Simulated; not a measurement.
# Ba2ErWO6, PBE: a self-consistent calculation at fixed positions

Program: an electronic-structure code (development build), plane waves with its own PAW datasets. The cell is a known structure type with other elements put in, then strained and with its atoms displaced. It was generated, and needn't be a real material.

## Input

Lengths are in Å, energies in eV and positions fractional. Keys for the starting density, mixing and convergence are left out.

```yaml
crystal:
  lattice:
    - [0.027939, 6.060291, 0.057948]
    - [6.02322, 0.027939, -0.017021]
    - [3.037622, 3.003117, -4.277429]
  atoms:
    - { symbol: Ba, position: [0.758544, 0.285983, 0.491749] }
    - { symbol: Ba, position: [0.257925, 0.759847, 0.506192] }
    - { symbol: Er, position: [0.990117, 0.978159, 0.016571] }
    - { symbol: W, position: [0.507344, 0.464618, 0.010018] }
    - { symbol: O, position: [0.276406, 0.301237, 0.436744] }
    - { symbol: O, position: [0.729031, 0.745452, 0.539016] }
    - { symbol: O, position: [0.305031, 0.262603, 0.98877] }
    - { symbol: O, position: [0.223166, 0.718212, 0.043708] }
    - { symbol: O, position: [0.73541, 0.733081, 0.980302] }
    - { symbol: O, position: [0.726415, 0.281672, 0.009149] }
kpoints:
  mp_grid: { grid: [4, 4, 4], shift: [0.5, 0.0, 0.5] }
magnetization:
  spin_polarized: false
scf:
  occupations: { method: fermi_dirac }
  lower_state_search: "off"
hamiltonian:
  pseudopotentials: { kind: paw }
  xc: pbe
basis:
  ecutwfc: 420
```

## Result

- Free energy: -37786.4479 eV per cell, -3778.6448 eV per atom (its zero depends on the PAW datasets)
- Energy extrapolated to zero smearing: -37786.1573 eV per cell
- Valence electrons: 92
- k-points at the start of the run: 32
- Spin: not polarised

Electrons near each atom are the smooth valence density's integral over a sphere (radii in Å: Ba 1.40, Er 1.40, W 1.40, O 0.95). The spheres may overlap, only waves up to 11 Å⁻¹ are summed, and the values aren't ionic charges.

| Atom | Electrons |
|---|---|
| Ba 1 | 7.36 |
| Ba 2 | 7.34 |
| Er 3 | 20.26 |
| W 4 | 13.81 |
| O 5 | 5.73 |
| O 6 | 5.68 |
| O 7 | 5.77 |
| O 8 | 5.67 |
| O 9 | 5.68 |
| O 10 | 5.88 |

Long-wave Fourier components of the smooth valence density, as its integral over the cell times exp(-iG·r), in electrons:

| h k l | d, Å | Re | Im |
|---|---|---|---|
| 1 0 0 | 4.997 | 4.00 | 1.96 |
| 0 1 1 | 4.946 | 4.60 | -0.79 |
| 0 1 0 | 4.919 | 1.85 | 0.87 |
| 1 0 1 | 4.908 | 2.83 | 0.19 |
| 0 0 1 | 4.297 | 26.8 | -4.00 |
| 1 1 1 | 4.292 | 27.2 | 4.04 |
| 1 -1 0 | 4.252 | 26.3 | -6.64 |
| 1 1 0 | 3.051 | 20.1 | 6.70 |
| 1 -1 -1 | 3.049 | 20.3 | -6.01 |
| 2 0 1 | 3.030 | 20.8 | -1.20 |
| 1 1 2 | 3.022 | 20.5 | -3.21 |
| 0 2 1 | 3.011 | 19.1 | 1.62 |
| 1 -1 1 | 2.996 | 19.8 | -6.33 |
| 1 0 -1 | 2.609 | 9.90 | 2.40 |

This state isn't known to be the ground state.
